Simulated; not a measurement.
# In10P10, PBE: a self-consistent calculation at fixed positions

Program: an electronic-structure code (development build), plane waves with its own PAW datasets. The cell is a slab in vacuum. It was generated, and needn't be a real material.

## Input

Lengths are in Å, energies in eV and positions fractional. Keys for the starting density, mixing and convergence are left out.

```yaml
crystal:
  lattice:
    - [4.150122, 0.0, 0.0]
    - [2.106184, 3.597371, 0.0]
    - [0.0, 0.0, 45.660667]
  atoms:
    - { symbol: In, position: [0.118057, 0.134066, 0.029127] }
    - { symbol: In, position: [0.466208, 0.423946, 0.10293] }
    - { symbol: In, position: [0.780059, 0.780745, 0.177477] }
    - { symbol: In, position: [0.149739, 0.105036, 0.250497] }
    - { symbol: In, position: [0.51308, 0.441559, 0.327245] }
    - { symbol: In, position: [0.820301, 0.763397, 0.405306] }
    - { symbol: In, position: [0.144125, 0.111564, 0.476896] }
    - { symbol: In, position: [0.521749, 0.383535, 0.553232] }
    - { symbol: In, position: [0.805951, 0.756719, 0.627917] }
    - { symbol: In, position: [0.198037, 0.049726, 0.70263] }
    - { symbol: P, position: [0.44025, 0.481065, 0.049097] }
    - { symbol: P, position: [0.816603, 0.765329, 0.123995] }
    - { symbol: P, position: [0.114376, 0.118974, 0.197531] }
    - { symbol: P, position: [0.465385, 0.46236, 0.273723] }
    - { symbol: P, position: [0.79562, 0.766803, 0.345542] }
    - { symbol: P, position: [0.168953, 0.08445, 0.422659] }
    - { symbol: P, position: [0.477923, 0.382523, 0.494697] }
    - { symbol: P, position: [0.805516, 0.748278, 0.573408] }
    - { symbol: P, position: [0.14669, 0.092102, 0.647726] }
    - { symbol: P, position: [0.461472, 0.42841, 0.721787] }
kpoints:
  mp_grid: { grid: [5, 5, 1], shift: [0.5, 0.0, 0.0] }
magnetization:
  spin_polarized: false
scf:
  occupations: { method: fermi_dirac }
  lower_state_search: "off"
hamiltonian:
  pseudopotentials: { kind: paw }
  xc: pbe
basis:
  ecutwfc: 420
```

## Result

- Free energy: -63536.4429 eV per cell, -3176.8221 eV per atom (its zero depends on the PAW datasets)
- Energy extrapolated to zero smearing: -63536.3166 eV per cell
- Valence electrons: 180
- k-points at the start of the run: 13
- Spin: not polarised

Electrons near each atom are the smooth valence density's integral over a sphere (radii in Å: In 1.40, P 1.39). The spheres may overlap, only waves up to 11 Å⁻¹ are summed, and the values aren't ionic charges.

| Atom | Electrons |
|---|---|
| In 1 | 11.47 |
| In 2 | 11.57 |
| In 3 | 11.60 |
| In 4 | 11.56 |
| In 5 | 11.65 |
| In 6 | 11.54 |
| In 7 | 11.66 |
| In 8 | 11.52 |
| In 9 | 11.58 |
| In 10 | 11.60 |
| P 11 | 4.57 |
| P 12 | 4.59 |
| P 13 | 4.62 |
| P 14 | 4.54 |
| P 15 | 4.56 |
| P 16 | 4.64 |
| P 17 | 4.60 |
| P 18 | 4.59 |
| P 19 | 4.55 |
| P 20 | 4.38 |

Long-wave Fourier components of the smooth valence density, as its integral over the cell times exp(-iG·r), in electrons:

| h k l | d, Å | Re | Im |
|---|---|---|---|
| 0 0 1 | 45.661 | -37.3 | -39.5 |
| 0 0 2 | 22.830 | 1.89 | -39.5 |
| 0 0 3 | 15.220 | 13.2 | -12.7 |
| 0 0 4 | 11.415 | -0.26 | 1.40 |
| 0 0 5 | 9.132 | -7.36 | -11.7 |
| 0 0 6 | 7.610 | 1.53 | -13.6 |
| 0 0 7 | 6.523 | 9.04 | -7.62 |
| 0 0 8 | 5.708 | -3.59 | 1.43 |
| 0 0 9 | 5.073 | -2.76 | -8.81 |
| 0 0 10 | 4.566 | 3.63 | -17.0 |
| 0 0 11 | 4.151 | 9.58 | -3.95 |
| 0 0 12 | 3.805 | 0.45 | 2.52 |
| 1 1 0 | 3.608 | -0.43 | -9.55 |
| 0 1 0 | 3.597 | 5.53 | -7.58 |

This state isn't known to be the ground state.
